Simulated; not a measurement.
# Mo2O4, LDA +U: a self-consistent calculation at fixed positions

Program: an electronic-structure code (development build), plane waves with its own PAW datasets. The cell is strained, with displaced atoms. It was generated, and needn't be a real material.

## Input

Lengths are in Å, energies in eV and positions fractional. Keys for the starting density, mixing and convergence are left out.

```yaml
crystal:
  lattice:
    - [5.0221, -0.113659, -0.158749]
    - [-0.113659, 5.017298, 0.009305]
    - [-0.092145, 0.005401, 2.832335]
  atoms:
    - { symbol: Mo, position: [0.015783, 0.015739, 0.999506], spin: 2.0 }
    - { symbol: Mo, position: [0.521585, 0.531994, 0.478099], spin: 2.0 }
    - { symbol: O, position: [0.327514, 0.275974, 0.983888] }
    - { symbol: O, position: [0.179409, 0.759384, 0.541241] }
    - { symbol: O, position: [0.718983, 0.693749, 0.051344] }
    - { symbol: O, position: [0.807964, 0.199576, 0.509291] }
kpoints:
  mp_grid: { grid: [4, 4, 6], shift: [0.5, 0.0, 0.0] }
magnetization:
  spin_polarized: true
scf:
  occupations: { method: fermi_dirac, width: 0.0143 }
hamiltonian:
  pseudopotentials: { kind: paw }
  xc: lda
  hubbard:
    projectors: all-electron-ortho-atomic
    sites: [{ species: Mo, l: d, u_eff: 2.92 }]
    double_counting: amf
basis:
  ecutwfc: 420
```

## Result

- Free energy: -11907.1359 eV per cell, -1984.5226 eV per atom (its zero depends on the PAW datasets)
- Energy extrapolated to zero smearing: -11907.1357 eV per cell
- Valence electrons: 52
- k-points at the start of the run: 48
- Spin: collinear
- Total spin moment of the cell: about 0.9 μB

Electrons near each atom are the smooth valence density's integral over a sphere (radii in Å: Mo 1.40, O 0.95). The spheres may overlap, only waves up to 11 Å⁻¹ are summed, and the values aren't ionic charges. The spin moments are the program's own, from other spheres that don't overlap.

| Atom | Electrons | Spin moment, μB |
|---|---|---|
| Mo 1 | 13.01 | 0.36 |
| Mo 2 | 13.23 | 0.06 |
| O 3 | 5.67 | 0.02 |
| O 4 | 5.64 | 0.04 |
| O 5 | 5.84 | 0.02 |
| O 6 | 5.68 | 0.05 |

Long-wave Fourier components of the smooth valence density, as the integral over the cell of the density times exp(-iG·r), in electrons:

| h k l | d, Å | Re | Im |
|---|---|---|---|
| 0 1 0 | 5.013 | -0.57 | 1.05 |
| 1 0 0 | 5.011 | 0.74 | 1.02 |
| 1 -1 0 | 3.627 | 19.2 | -1.02 |
| 1 1 0 | 3.467 | 17.9 | -2.56 |
| 0 0 1 | 2.828 | -0.09 | -0.53 |
| 1 0 -1 | 2.533 | 4.37 | -2.95 |
| 0 2 0 | 2.507 | -1.70 | -6.84 |
| 2 0 0 | 2.505 | 1.08 | -1.63 |
| 0 1 1 | 2.465 | 9.38 | -0.84 |
| 0 1 -1 | 2.462 | 7.59 | -3.51 |
| 1 0 1 | 2.398 | 8.42 | -0.02 |
| 1 -2 0 | 2.283 | -5.85 | 0.54 |
| 1 -1 -1 | 2.283 | 12.0 | -0.08 |
| 2 -1 0 | 2.283 | -8.62 | 1.27 |

This state isn't known to be the ground state.
